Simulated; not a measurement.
# Co2Fe4, PBE0: a self-consistent calculation at fixed positions

Program: an electronic-structure code (development build), plane waves with its own PAW datasets. The cell is a known structure type with other elements put in, at an estimated volume. It was generated, and needn't be a real material.

## Input

Lengths are in Å, energies in eV and positions fractional. Keys for the starting density, mixing and convergence are left out.

```yaml
crystal:
  lattice:
    - [0.0, 3.219459, 3.219459]
    - [3.219459, 0.0, 3.219459]
    - [3.219459, 3.219459, 0.0]
  atoms:
    - { symbol: Co, position: [0.0, 0.0, 0.0] }
    - { symbol: Co, position: [0.25, 0.25, 0.25] }
    - { symbol: Fe, position: [0.625, 0.625, 0.625] }
    - { symbol: Fe, position: [0.125, 0.625, 0.625] }
    - { symbol: Fe, position: [0.625, 0.625, 0.125] }
    - { symbol: Fe, position: [0.625, 0.125, 0.625] }
kpoints:
  mp_grid: { grid: [3, 3, 3], shift: [0, 0, 0] }
magnetization:
  spin_polarized: false
scf:
  occupations: { method: fermi_dirac }
hamiltonian:
  pseudopotentials: { kind: paw }
  xc: pbe0
basis:
  ecutwfc: 420
```

## Result

The hybrid ran on the mesh above. Its free energy and density were then corrected to a 5×5×5 mesh, by adding the change that a PBE run showed between the two meshes.

- Free energy: -28152.4644 eV per cell, -4692.0774 eV per atom (its zero depends on the PAW datasets)
- Valence electrons: 98
- k-points at the start of the run: 4
- Spin: not polarised

Electrons near each atom are the smooth valence density's integral over a sphere (radii in Å: Co 1.39, Fe 1.40). The spheres may overlap, only waves up to 11 Å⁻¹ are summed, and the values aren't ionic charges.

| Atom | Electrons |
|---|---|
| Co 1 | 16.63 |
| Co 2 | 16.63 |
| Fe 3 | 16.50 |
| Fe 4 | 16.50 |
| Fe 5 | 16.50 |
| Fe 6 | 16.50 |

Long-wave Fourier components of the smooth valence density, as its integral over the cell times exp(-iG·r), in electrons:

| h k l | d, Å | Re | Im |
|---|---|---|---|
| 0 0 1 | 3.717 | -4.12 | 4.12 |
| 0 1 0 | 3.717 | -4.12 | 4.12 |
| 1 0 0 | 3.717 | -4.12 | 4.12 |
| 1 1 1 | 3.717 | -4.12 | -4.12 |
| 1 2 1 | 2.276 | 21.2 | 0.00 |
| 2 1 1 | 2.276 | 21.2 | 0.00 |
| 0 1 -1 | 2.276 | 21.2 | 0.00 |
| 1 0 -1 | 2.276 | 21.2 | 0.00 |
| 1 1 2 | 2.276 | 21.2 | 0.00 |
| 1 -1 0 | 2.276 | 21.2 | 0.00 |
| 0 1 2 | 1.941 | 20.7 | 20.7 |
| 0 2 1 | 1.941 | 20.7 | 20.7 |
| 1 0 2 | 1.941 | 20.7 | 20.7 |
| 1 1 -1 | 1.941 | 20.7 | -20.7 |

This state isn't known to be the ground state.
